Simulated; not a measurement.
# LaYO4Br2, PBE: a self-consistent calculation at fixed positions

Program: an electronic-structure code (development build), plane waves with its own PAW datasets. The cell is a known structure type with other elements put in, at an estimated volume. It was generated, and needn't be a real material.

## Input

Lengths are in Å, energies in eV and positions fractional. Keys for the starting density, mixing and convergence are left out.

```yaml
crystal:
  lattice:
    - [3.889284, 0.0, 0.0]
    - [0.0, 3.889284, 0.0]
    - [0.0, 0.0, 9.194317]
  atoms:
    - { symbol: La, position: [0.0, 0.0, 0.5] }
    - { symbol: "Y", position: [0.0, 0.0, 0.0] }
    - { symbol: O, position: [0.5, 0.0, 0.85] }
    - { symbol: O, position: [0.0, 0.5, 0.85] }
    - { symbol: O, position: [0.5, 0.0, 0.15] }
    - { symbol: O, position: [0.0, 0.5, 0.15] }
    - { symbol: Br, position: [0.5, 0.5, 0.728] }
    - { symbol: Br, position: [0.5, 0.5, 0.272] }
kpoints:
  mp_grid: { grid: [5, 5, 2], shift: [0.0, 0.0, 0.5] }
magnetization:
  spin_polarized: false
scf:
  occupations: { method: fermi_dirac }
  lower_state_search: "off"
hamiltonian:
  pseudopotentials: { kind: paw }
  xc: pbe
basis:
  ecutwfc: 420
```

## Result

- Free energy: -17930.8220 eV per cell, -2241.3527 eV per atom (its zero depends on the PAW datasets)
- Energy extrapolated to zero smearing: -17930.6720 eV per cell
- Valence electrons: 60
- k-points at the start of the run: 6
- Spin: not polarised

Electrons near each atom are the smooth valence density's integral over a sphere (radii in Å: La 1.40, Y 1.40, O 0.95, Br 1.40). The spheres may overlap, only waves up to 11 Å⁻¹ are summed, and the values aren't ionic charges.

| Atom | Electrons |
|---|---|
| La 1 | 8.10 |
| Y 2 | 8.92 |
| O 3 | 5.53 |
| O 4 | 5.53 |
| O 5 | 5.53 |
| O 6 | 5.53 |
| Br 7 | 6.00 |
| Br 8 | 6.00 |

Long-wave Fourier components of the smooth valence density, as its integral over the cell times exp(-iG·r), in electrons:

| h k l | d, Å | Re | Im |
|---|---|---|---|
| 0 0 1 | 9.194 | 12.4 | 0.00 |
| 0 0 2 | 4.597 | -1.19 | 0.00 |
| 0 1 0 | 3.889 | 4.42 | 0.00 |
| 1 0 0 | 3.889 | 4.42 | 0.00 |
| 0 1 1 | 3.582 | 2.39 | 0.00 |
| 0 1 -1 | 3.582 | 2.39 | 0.00 |
| 1 0 1 | 3.582 | 2.39 | 0.00 |
| 1 0 -1 | 3.582 | 2.39 | 0.00 |
| 0 0 3 | 3.065 | -13.5 | 0.00 |
| 0 1 2 | 2.969 | 14.2 | 0.00 |
| 0 1 -2 | 2.969 | 14.2 | 0.00 |
| 1 0 2 | 2.969 | 14.2 | 0.00 |
| 1 0 -2 | 2.969 | 14.2 | 0.00 |
| 1 1 0 | 2.750 | -4.14 | 0.00 |

This state isn't known to be the ground state.
